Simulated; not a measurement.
# Sb6Ti4Cu2, PBE: a self-consistent calculation at fixed positions

Program: an electronic-structure code (development build), plane waves with its own PAW datasets. The cell is strained, with displaced atoms. It was generated, and needn't be a real material.

## Input

Lengths are in Å, energies in eV and positions fractional. Keys for the starting density, mixing and convergence are left out.

```yaml
crystal:
  lattice:
    - [7.858001, -0.07751, -0.185641]
    - [-0.038755, 3.922942, 0.061025]
    - [-0.204492, 0.134443, 8.612379]
  atoms:
    - { symbol: Sb, position: [0.001414, 0.501774, 0.380253] }
    - { symbol: Sb, position: [0.495477, 0.505907, 0.382523] }
    - { symbol: Sb, position: [0.251117, 0.01489, 0.609517] }
    - { symbol: Sb, position: [0.753178, 0.003134, 0.62045] }
    - { symbol: Ti, position: [0.00208, 0.49392, 0.73056] }
    - { symbol: Ti, position: [0.496771, 0.486855, 0.736215] }
    - { symbol: Ti, position: [0.252504, 0.003114, 0.267175] }
    - { symbol: Ti, position: [0.746992, 0.99165, 0.269463] }
    - { symbol: Sb, position: [0.253899, 0.51, 0.002449] }
    - { symbol: Sb, position: [0.755557, 0.501092, 0.997516] }
    - { symbol: Cu, position: [0.994475, 0.997017, 0.999749] }
    - { symbol: Cu, position: [0.499604, 0.996599, 0.001316] }
kpoints:
  mp_grid: { grid: [3, 5, 2], shift: [0.0, 0.0, 0.5] }
magnetization:
  spin_polarized: false
scf:
  occupations: { method: fermi_dirac }
  lower_state_search: "off"
hamiltonian:
  pseudopotentials: { kind: paw }
  xc: pbe
basis:
  ecutwfc: 420
```

## Result

- Free energy: -62158.8458 eV per cell, -5179.9038 eV per atom (its zero depends on the PAW datasets)
- Energy extrapolated to zero smearing: -62158.6952 eV per cell
- Valence electrons: 176
- k-points at the start of the run: 15
- Spin: not polarised

Electrons near each atom are the smooth valence density's integral over a sphere (radii in Å: Sb 1.40, Ti 1.40, Cu 1.40). The spheres may overlap, only waves up to 11 Å⁻¹ are summed, and the values aren't ionic charges.

| Atom | Electrons |
|---|---|
| Sb 1 | 13.13 |
| Sb 2 | 13.14 |
| Sb 3 | 13.13 |
| Sb 4 | 13.12 |
| Ti 5 | 10.66 |
| Ti 6 | 10.65 |
| Ti 7 | 10.69 |
| Ti 8 | 10.64 |
| Sb 9 | 13.12 |
| Sb 10 | 13.13 |
| Cu 11 | 18.40 |
| Cu 12 | 18.40 |

Long-wave Fourier components of the smooth valence density, as its integral over the cell times exp(-iG·r), in electrons:

| h k l | d, Å | Re | Im |
|---|---|---|---|
| 0 0 1 | 8.602 | 18.3 | -0.58 |
| 1 0 0 | 7.850 | -0.07 | -0.30 |
| 1 0 -1 | 5.939 | 0.86 | 0.90 |
| 1 0 1 | 5.668 | -1.24 | 1.85 |
| 0 0 2 | 4.301 | 24.6 | 0.33 |
| 2 0 0 | 3.925 | 10.7 | 3.56 |
| 0 1 0 | 3.921 | 10.7 | -0.07 |
| 1 0 -2 | 3.849 | 0.59 | -0.17 |
| 1 0 2 | 3.700 | -0.15 | -1.04 |
| 2 0 -1 | 3.636 | 11.7 | -3.76 |
| 0 1 1 | 3.610 | 12.9 | -3.70 |
| 1 -1 0 | 3.534 | 0.49 | 1.09 |
| 0 1 -1 | 3.527 | 8.28 | 7.42 |
| 2 0 1 | 3.509 | 11.3 | 6.96 |

This state isn't known to be the ground state.
